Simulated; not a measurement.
# Al4Sr, a composed functional: a self-consistent calculation at fixed positions

Program: an electronic-structure code (development build), plane waves with its own PAW datasets. The cell is a crystal's, with a point defect. It was generated, and needn't be a real material.

## Input

Lengths are in Å, energies in eV and positions fractional. Keys for the starting density, mixing and convergence are left out.

```yaml
crystal:
  lattice:
    - [-0.003796, 4.411715, 0.001206]
    - [4.416871, -0.003796, -0.011722]
    - [2.22116, 2.202455, -5.503974]
  atoms:
    - { symbol: Al, position: [0.712852, 0.223036, 0.519305] }
    - { symbol: Sr, position: [0.254498, 0.778825, 0.486248] }
    - { symbol: Al, position: [0.474779, 0.361392, 0.263924] }
    - { symbol: Al, position: [0.635772, 0.623917, 0.780388] }
    - { symbol: Al, position: [0.008832, 0.030222, 0.019452] }
kpoints:
  mp_grid: { grid: [5, 5, 4], shift: [0.5, 0.5, 0.5] }
magnetization:
  spin_polarized: false
scf:
  occupations: { method: gaussian, width: 0.1662 }
  lower_state_search: "off"
hamiltonian:
  pseudopotentials: { kind: paw }
  xc:
    exchange: { pbe: { weight: 1.0, kappa: 1.047, mu: 0.1398 } }
    correlation: pbe
basis:
  ecutwfc: 420
```

## Result

- Free energy: -5595.6994 eV per cell, -1119.1399 eV per atom (its zero depends on the PAW datasets)
- Energy extrapolated to zero smearing: -5595.6782 eV per cell
- Valence electrons: 22
- k-points at the start of the run: 50
- Spin: not polarised

Electrons near each atom are the smooth valence density's integral over a sphere (radii in Å: Al 1.40, Sr 1.40). The spheres may overlap, only waves up to 11 Å⁻¹ are summed, and the values aren't ionic charges.

| Atom | Electrons |
|---|---|
| Al 1 | 2.32 |
| Sr 2 | 8.48 |
| Al 3 | 2.38 |
| Al 4 | 2.09 |
| Al 5 | 1.63 |

Long-wave Fourier components of the smooth valence density, as its integral over the cell times exp(-iG·r), in electrons:

| h k l | d, Å | Re | Im |
|---|---|---|---|
| 0 0 1 | 5.499 | -7.51 | -0.70 |
| 0 1 1 | 4.106 | -1.46 | -5.20 |
| 1 0 0 | 4.095 | -1.37 | -4.38 |
| 1 0 1 | 4.094 | -0.15 | 5.47 |
| 0 1 0 | 4.091 | 0.84 | 4.61 |
| 1 -1 0 | 3.124 | -3.87 | -1.15 |
| 1 1 1 | 3.119 | -3.82 | -0.29 |
| 0 1 2 | 2.828 | 0.75 | 3.70 |
| 1 0 -1 | 2.820 | 1.27 | 3.78 |
| 1 0 2 | 2.819 | 1.27 | -4.37 |
| 0 1 -1 | 2.813 | -0.44 | -3.67 |
| 0 0 2 | 2.749 | 4.16 | 0.71 |
| 1 -1 -1 | 2.721 | 4.62 | 0.34 |
| 1 1 2 | 2.717 | 4.34 | -0.09 |

This state isn't known to be the ground state.
